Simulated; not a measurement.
# Co2P2SF, a composed functional: a self-consistent calculation at fixed positions

Program: an electronic-structure code (development build), plane waves with its own PAW datasets. The cell is a crystal's, with a point defect. It was generated, and needn't be a real material.

## Input

Lengths are in Å, energies in eV and positions fractional. Keys for the starting density, mixing and convergence are left out.

```yaml
crystal:
  lattice:
    - [4.474653, -0.088017, -0.188796]
    - [-0.1057, 5.386919, -0.191821]
    - [-0.139786, -0.118266, 3.341701]
  atoms:
    - { symbol: Co, position: [0.272142, 0.001393, 9.8e-05] }
    - { symbol: Co, position: [0.719167, 0.507951, 0.512481] }
    - { symbol: P, position: [0.037145, 0.369227, 0.990153] }
    - { symbol: P, position: [0.959636, 0.876184, 0.497625] }
    - { symbol: S, position: [0.455133, 0.628944, 0.991999] }
    - { symbol: F, position: [0.544926, 0.141258, 0.492051] }
kpoints:
  mp_grid: { grid: [4, 4, 5], shift: [0.0, 0.0, 0.0] }
magnetization:
  spin_polarized: false
scf:
  occupations: { method: methfessel_paxton, width: 0.0844 }
  lower_state_search: "off"
hamiltonian:
  pseudopotentials: { kind: paw }
  xc: { exchange: { rpbe: 0.74, slater: 0.26 }, correlation: pbesol }
total_charge: -2
basis:
  ecutwfc: 420
```

## Result

- Free energy: -13395.3023 eV per cell, -2232.5504 eV per atom (its zero depends on the PAW datasets)
- Energy extrapolated to zero smearing: -13395.3026 eV per cell
- Valence electrons: 59
- k-points at the start of the run: 42
- Spin: not polarised

Electrons near each atom are the smooth valence density's integral over a sphere (radii in Å: Co 1.39, P 1.39, S 1.32, F 0.96). The spheres may overlap, only waves up to 11 Å⁻¹ are summed, and the values aren't ionic charges.

| Atom | Electrons |
|---|---|
| Co 1 | 17.45 |
| Co 2 | 17.71 |
| P 3 | 4.94 |
| P 4 | 4.94 |
| S 5 | 5.91 |
| F 6 | 6.76 |

Long-wave Fourier components of the smooth valence density, as its integral over the cell times exp(-iG·r), in electrons:

| h k l | d, Å | Re | Im |
|---|---|---|---|
| 0 1 0 | 5.373 | 1.04 | -1.09 |
| 1 0 0 | 4.460 | -8.52 | 0.53 |
| 1 -1 0 | 3.508 | -0.78 | -26.2 |
| 1 1 0 | 3.360 | -0.28 | -22.2 |
| 0 0 1 | 3.326 | -2.63 | 1.05 |
| 0 1 -1 | 2.926 | 17.8 | 4.13 |
| 1 0 -1 | 2.784 | 4.27 | -26.8 |
| 0 1 1 | 2.740 | 17.1 | 1.54 |
| 0 2 0 | 2.687 | 22.6 | -5.78 |
| 1 0 1 | 2.563 | 2.81 | -25.3 |
| 1 1 -1 | 2.507 | -2.40 | -7.17 |
| 1 -1 -1 | 2.438 | -1.42 | 4.84 |
| 1 -1 1 | 2.390 | -0.03 | 5.37 |
| 1 -2 0 | 2.347 | -4.38 | -8.03 |

This state isn't known to be the ground state.
